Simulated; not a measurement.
# Sn2Y, PBE: a self-consistent calculation at fixed positions

Program: an electronic-structure code (development build), plane waves with its own PAW datasets. The cell is a known structure type with other elements put in, at an estimated volume. It was generated, and needn't be a real material.

## Input

Lengths are in Å, energies in eV and positions fractional. Keys for the starting density, mixing and convergence are left out.

```yaml
crystal:
  lattice:
    - [2.30719, 3.996167, 0.0]
    - [-2.30719, 3.996167, 0.0]
    - [0.0, 0.0, 4.505896]
  atoms:
    - { symbol: Sn, position: [0.3333, 0.3334, 0.5] }
    - { symbol: Sn, position: [0.6666, 0.6667, 0.5] }
    - { symbol: "Y", position: [0.0, 0.0, 0.0] }
kpoints:
  mp_grid: { grid: [5, 5, 4], shift: [0.0, 0.0, 0.0] }
magnetization:
  spin_polarized: false
scf:
  occupations: { method: fermi_dirac, width: 0.086 }
  lower_state_search: "off"
hamiltonian:
  pseudopotentials: { kind: paw }
  xc: pbe
basis:
  ecutwfc: 420
```

## Result

- Free energy: -15897.3964 eV per cell, -5299.1321 eV per atom (its zero depends on the PAW datasets)
- Energy extrapolated to zero smearing: -15897.3809 eV per cell
- Valence electrons: 39
- k-points at the start of the run: 27
- Spin: not polarised

Electrons near each atom are the smooth valence density's integral over a sphere (radii in Å: Sn 1.40, Y 1.40). The spheres may overlap, only waves up to 11 Å⁻¹ are summed, and the values aren't ionic charges.

| Atom | Electrons |
|---|---|
| Sn 1 | 12.47 |
| Sn 2 | 12.47 |
| Y 3 | 8.75 |

Long-wave Fourier components of the smooth valence density, as the integral over the cell of the density times exp(-iG·r), in electrons:

| h k l | d, Å | Re | Im |
|---|---|---|---|
| 0 0 1 | 4.506 | -13.9 | 0.00 |
| 0 1 0 | 3.996 | -3.23 | 0.00 |
| 1 0 0 | 3.996 | -3.23 | 0.00 |
| 1 1 0 | 3.996 | -3.22 | 0.00 |
| 0 1 1 | 2.990 | 13.2 | 0.00 |
| 0 1 -1 | 2.990 | 13.2 | 0.00 |
| 1 0 1 | 2.990 | 13.2 | 0.00 |
| 1 0 -1 | 2.990 | 13.2 | 0.00 |
| 1 1 1 | 2.990 | 13.2 | 0.00 |
| 1 1 -1 | 2.990 | 13.2 | 0.00 |
| 1 -1 0 | 2.307 | 16.2 | 0.01 |
| 1 2 0 | 2.307 | 16.2 | 0.00 |
| 2 1 0 | 2.307 | 16.2 | 0.00 |
| 0 0 2 | 2.253 | 15.6 | 0.00 |

This state isn't known to be the ground state.
